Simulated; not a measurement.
# N4Be4Ca2, a composed functional: a self-consistent calculation at fixed positions

Program: an electronic-structure code (development build), plane waves with its own PAW datasets. The cell is a known structure type with other elements put in, at an estimated volume, with no exact symmetry. It was generated, and needn't be a real material.

## Input

Lengths are in Å, energies in eV and positions fractional. Keys for the starting density, mixing and convergence are left out.

```yaml
crystal:
  lattice:
    - [-2.849317, 2.77632691, 3.42985719]
    - [2.82772187, -2.77688634, 3.41285241]
    - [2.8559363, 2.78350564, -3.43030973]
  atoms:
    - { symbol: "N", position: [0.32336, 0.851486, 0.170474] }
    - { symbol: "N", position: [0.836624, 0.68458, 0.49569] }
    - { symbol: "N", position: [0.624303, 0.130205, 0.798423] }
    - { symbol: "N", position: [0.163443, 0.328053, 0.499281] }
    - { symbol: Be, position: [0.923661, 0.393038, 0.286577] }
    - { symbol: Be, position: [0.387932, 0.152126, 0.512722] }
    - { symbol: Be, position: [0.148191, 0.630366, 0.73912] }
    - { symbol: Be, position: [0.615049, 0.885913, 0.516839] }
    - { symbol: Ca, position: [0.274557, 0.221242, 0.003921] }
    - { symbol: Ca, position: [0.752529, 0.723379, 0.997847] }
kpoints:
  mp_grid: { grid: [4, 4, 5], shift: [0.0, 0.0, 0.0] }
magnetization:
  spin_polarized: false
scf:
  occupations: { method: fermi_dirac, width: 0.0573 }
  lower_state_search: "off"
hamiltonian:
  pseudopotentials: { kind: paw }
  xc: { exchange: r2scan, correlation: pbe }
basis:
  ecutwfc: 500
```

## Result

- Free energy: -5567.5992 eV per cell, -556.7599 eV per atom (its zero depends on the PAW datasets)
- Energy extrapolated to zero smearing: -5567.5992 eV per cell
- Valence electrons: 48
- k-points at the start of the run: 42
- Spin: not polarised

Electrons near each atom are the smooth valence density's integral over a sphere (radii in Å: N 1.02, Be 1.31, Ca 1.40). The spheres may overlap, only waves up to 11 Å⁻¹ are summed, and the values aren't ionic charges.

| Atom | Electrons |
|---|---|
| N 1 | 5.06 |
| N 2 | 5.03 |
| N 3 | 5.16 |
| N 4 | 5.25 |
| Be 5 | 3.72 |
| Be 6 | 4.31 |
| Be 7 | 3.62 |
| Be 8 | 4.13 |
| Ca 9 | 8.53 |
| Ca 10 | 8.49 |

Long-wave Fourier components of the smooth valence density, as the integral over the cell of the density times exp(-iG·r), in electrons:

| h k l | d, Å | Re | Im |
|---|---|---|---|
| 1 0 -1 | 4.386 | -0.80 | 0.77 |
| 0 1 0 | 4.359 | 1.83 | 0.45 |
| 0 1 -1 | 4.315 | 0.32 | 0.06 |
| 1 0 0 | 4.315 | -1.57 | -1.11 |
| 0 0 1 | 3.979 | 6.41 | 0.32 |
| 1 -1 0 | 3.970 | 7.51 | -4.00 |
| 1 1 -1 | 3.421 | 6.24 | -1.00 |
| 1 -1 -1 | 2.842 | 4.64 | -2.82 |
| 1 -1 1 | 2.780 | 3.63 | -3.73 |
| 1 1 -2 | 2.600 | -13.6 | -0.51 |
| 2 0 -1 | 2.597 | -13.7 | 0.39 |
| 1 1 0 | 2.588 | -15.3 | -0.12 |
| 0 2 -1 | 2.586 | -12.1 | -3.90 |
| 1 0 -2 | 2.380 | 7.71 | -0.46 |

This state isn't known to be the ground state.
